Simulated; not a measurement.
# Cu7F7, r2SCAN: a self-consistent calculation at fixed positions

Program: an electronic-structure code (development build), plane waves with its own PAW datasets. The cell is a slab in vacuum. It was generated, and needn't be a real material.

## Input

Lengths are in Å, energies in eV and positions fractional. Keys for the starting density, mixing and convergence are left out.

```yaml
crystal:
  lattice:
    - [3.007203, 0.0, 0.0]
    - [0.014462, -4.280223, 0.0]
    - [0.0, 0.0, 26.16754]
  atoms:
    - { symbol: Cu, position: [0.243671, 0.252003, 0.32544618] }
    - { symbol: Cu, position: [0.734888, 0.732082, 0.3842785] }
    - { symbol: Cu, position: [0.256471, 0.230169, 0.44121554] }
    - { symbol: Cu, position: [0.738895, 0.704351, 0.49951657] }
    - { symbol: Cu, position: [0.235176, 0.202199, 0.55772547] }
    - { symbol: Cu, position: [0.737071, 0.691793, 0.61549879] }
    - { symbol: Cu, position: [0.225413, 0.181805, 0.67517008] }
    - { symbol: F, position: [0.75636, 0.481989, 0.32482992] }
    - { symbol: F, position: [0.250187, 0.975688, 0.38403521] }
    - { symbol: F, position: [0.74227, 0.470168, 0.44155184] }
    - { symbol: F, position: [0.230904, 0.952223, 0.50008452] }
    - { symbol: F, position: [0.736746, 0.455628, 0.55705734] }
    - { symbol: F, position: [0.239896, 0.945001, 0.61570362] }
    - { symbol: F, position: [0.724546, 0.435609, 0.67453057] }
kpoints:
  mp_grid: { grid: [6, 4, 1], shift: [0.5, 0.0, 0.0] }
magnetization:
  spin_polarized: false
scf:
  occupations: { method: cold, width: 0.0499 }
  lower_state_search: "off"
hamiltonian:
  pseudopotentials: { kind: paw }
  xc: r2scan
efield:
  axis: 3
  dipole_correction: true
basis:
  ecutwfc: 500
```

## Result

- Free energy: -52073.0461 eV per cell, -3719.5033 eV per atom (its zero depends on the PAW datasets)
- Energy extrapolated to zero smearing: -52073.0475 eV per cell
- Valence electrons: 182
- k-points at the start of the run: 12
- Spin: not polarised

Electrons near each atom are the smooth valence density's integral over a sphere (radii in Å: Cu 1.40, F 0.96). The spheres may overlap, only waves up to 11 Å⁻¹ are summed, and the values aren't ionic charges.

| Atom | Electrons |
|---|---|
| Cu 1 | 19.35 |
| Cu 2 | 19.70 |
| Cu 3 | 19.71 |
| Cu 4 | 19.88 |
| Cu 5 | 19.67 |
| Cu 6 | 19.65 |
| Cu 7 | 19.18 |
| F 8 | 6.85 |
| F 9 | 6.89 |
| F 10 | 6.92 |
| F 11 | 6.88 |
| F 12 | 6.90 |
| F 13 | 6.88 |
| F 14 | 6.81 |

Long-wave Fourier components of the smooth valence density, as its integral over the cell times exp(-iG·r), in electrons:

| h k l | d, Å | Re | Im |
|---|---|---|---|
| 0 0 1 | 26.168 | -137 | -0.23 |
| 0 0 2 | 13.084 | 39.7 | 0.44 |
| 0 0 3 | 8.723 | 30.3 | -0.47 |
| 0 0 4 | 6.542 | -32.9 | 0.21 |
| 0 0 5 | 5.234 | -3.40 | 0.25 |
| 0 0 6 | 4.361 | 24.0 | -0.59 |
| 0 1 0 | 4.280 | -4.96 | -17.0 |
| 0 1 1 | 4.224 | 2.88 | 9.58 |
| 0 1 -1 | 4.224 | 2.73 | -0.20 |
| 0 1 2 | 4.068 | 1.10 | 12.0 |
| 0 1 -2 | 4.068 | 0.83 | 19.4 |
| 0 1 3 | 3.842 | -2.03 | -17.5 |
| 0 1 -3 | 3.842 | -1.16 | -13.4 |
| 0 0 7 | 3.738 | -8.51 | 0.59 |

This state isn't known to be the ground state.
